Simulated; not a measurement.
# O2C2H6, r2SCAN: a self-consistent calculation at fixed positions

Program: an electronic-structure code (development build), plane waves with its own PAW datasets. The system is an isolated atom, molecule or cluster in a periodic box.

## Input

Lengths are in Å, energies in eV and positions fractional. Keys for the starting density, mixing and convergence are left out.

```yaml
crystal:
  lattice:
    - [11.21046, 0.0, 0.0]
    - [0.0, 10.803863, 0.0]
    - [0.0, 0.0, 12.685831]
  atoms:
    - { symbol: O, position: [0.557156567, 0.589243275, 0.50148624] }
    - { symbol: C, position: [0.518696019, 0.498191922, 0.57570408] }
    - { symbol: C, position: [0.550572526, 0.531983757, 0.403795339] }
    - { symbol: O, position: [0.434173469, 0.537066212, 0.367565126] }
    - { symbol: H, position: [0.413331058, 0.479365721, 0.553067005] }
    - { symbol: H, position: [0.510726745, 0.532552129, 0.650179847] }
    - { symbol: H, position: [0.556591446, 0.410756725, 0.575502646] }
    - { symbol: H, position: [0.604141192, 0.587694436, 0.349820153] }
    - { symbol: H, position: [0.584771466, 0.439942481, 0.399459989] }
    - { symbol: H, position: [0.395858808, 0.456046128, 0.38493077] }
kpoints:
  mp_grid: { grid: [1, 1, 1], shift: [0.0, 0.0, 0.0] }
magnetization:
  spin_polarized: false
scf:
  occupations: { method: fixed }
  lower_state_search: "off"
hamiltonian:
  pseudopotentials: { kind: paw }
  xc: r2scan
basis:
  ecutwfc: 500
```

## Result

- Free energy: -1734.5640 eV per cell, -173.4564 eV per atom (its zero depends on the PAW datasets)
- Valence electrons: 26
- k-points at the start of the run: 1
- Spin: not polarised

Electrons near each atom are the smooth valence density's integral over a sphere (radii in Å: O 0.95, C 1.06, H 0.66). The spheres may overlap, only waves up to 11 Å⁻¹ are summed, and the values aren't ionic charges.

| Atom | Electrons |
|---|---|
| O 1 | 6.01 |
| C 2 | 4.76 |
| C 3 | 5.16 |
| O 4 | 6.00 |
| H 5 | 0.75 |
| H 6 | 0.98 |
| H 7 | 0.96 |
| H 8 | 0.90 |
| H 9 | 0.93 |
| H 10 | 0.98 |

Long-wave Fourier components of the smooth valence density, as its integral over the cell times exp(-iG·r), in electrons:

| h k l | d, Å | Re | Im |
|---|---|---|---|
| 0 0 1 | 12.686 | -20.9 | -5.20 |
| 1 0 0 | 11.210 | -23.4 | 1.72 |
| 0 1 0 | 10.804 | -23.5 | 4.90 |
| 1 0 1 | 8.400 | 17.9 | 2.35 |
| 1 0 -1 | 8.400 | 19.9 | -6.34 |
| 0 1 1 | 8.225 | 20.5 | 0.70 |
| 0 1 -1 | 8.225 | 17.2 | -8.94 |
| 1 1 0 | 7.779 | 20.3 | -5.64 |
| 1 -1 0 | 7.779 | 22.1 | 3.18 |
| 1 1 1 | 6.632 | -16.5 | 1.15 |
| 1 1 -1 | 6.632 | -15.7 | 9.38 |
| 1 -1 1 | 6.632 | -15.5 | -6.14 |
| 1 -1 -1 | 6.632 | -20.3 | 1.76 |
| 0 0 2 | 6.343 | 9.45 | 6.21 |

This state isn't known to be the ground state.
